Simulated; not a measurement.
# LiPbF6, a composed functional: a self-consistent calculation at fixed positions

Program: an electronic-structure code (development build), plane waves with its own PAW datasets. The cell is a known structure type with other elements put in, at an estimated volume. It was generated, and needn't be a real material.

## Input

Lengths are in Å, energies in eV and positions fractional. Keys for the starting density, mixing and convergence are left out.

```yaml
crystal:
  lattice:
    - [5.1513, 0.0, 0.0]
    - [-2.57565, 4.461159, 0.0]
    - [0.0, -2.974103, 4.636598]
  atoms:
    - { symbol: Li, position: [0.5, 0.0, 0.5] }
    - { symbol: Pb, position: [0.0, 0.0, 0.0] }
    - { symbol: F, position: [0.399, 0.214, 0.24] }
    - { symbol: F, position: [0.026, 0.425, 0.24] }
    - { symbol: F, position: [0.815, 0.841, 0.24] }
    - { symbol: F, position: [0.601, 0.786, 0.76] }
    - { symbol: F, position: [0.974, 0.575, 0.76] }
    - { symbol: F, position: [0.185, 0.159, 0.76] }
kpoints:
  mp_grid: { grid: [4, 5, 4], shift: [0.5, 0.5, 0.5] }
magnetization:
  spin_polarized: false
scf:
  occupations: { method: methfessel_paxton, width: 0.0541 }
  lower_state_search: "off"
hamiltonian:
  pseudopotentials: { kind: paw }
  xc: { exchange: { rpbe: 0.68, rpw86: 0.32 }, correlation: pbe }
basis:
  ecutwfc: 420
```

## Result

- Free energy: -17015.5026 eV per cell, -2126.9378 eV per atom (its zero depends on the PAW datasets)
- Energy extrapolated to zero smearing: -17015.5008 eV per cell
- Valence electrons: 59
- k-points at the start of the run: 40
- Spin: not polarised

Electrons near each atom are the smooth valence density's integral over a sphere (radii in Å: Li 1.40, Pb 1.40, F 0.96). The spheres may overlap, only waves up to 11 Å⁻¹ are summed, and the values aren't ionic charges.

| Atom | Electrons |
|---|---|
| Li 1 | 2.33 |
| Pb 2 | 13.57 |
| F 3 | 6.74 |
| F 4 | 6.74 |
| F 5 | 6.74 |
| F 6 | 6.74 |
| F 7 | 6.74 |
| F 8 | 6.74 |

Long-wave Fourier components of the smooth valence density, as its integral over the cell times exp(-iG·r), in electrons:

| h k l | d, Å | Re | Im |
|---|---|---|---|
| 0 0 1 | 4.637 | 10.3 | 0.00 |
| 0 1 -1 | 4.248 | 14.8 | 0.00 |
| 1 0 0 | 4.248 | 14.8 | 0.00 |
| 1 -1 0 | 4.248 | 14.8 | 0.00 |
| 0 1 0 | 3.755 | 9.26 | 0.00 |
| 1 0 -1 | 3.755 | 9.26 | 0.00 |
| 1 -1 1 | 3.755 | 9.26 | 0.00 |
| 0 1 -2 | 2.743 | 10.5 | 0.00 |
| 1 0 1 | 2.743 | 10.5 | 0.00 |
| 1 -1 -1 | 2.743 | 10.5 | 0.00 |
| 1 1 -1 | 2.576 | -5.18 | 0.00 |
| 1 -2 1 | 2.576 | -5.18 | 0.00 |
| 2 -1 0 | 2.576 | -5.18 | 0.00 |
| 0 1 1 | 2.361 | -1.59 | 0.00 |

This state isn't known to be the ground state.
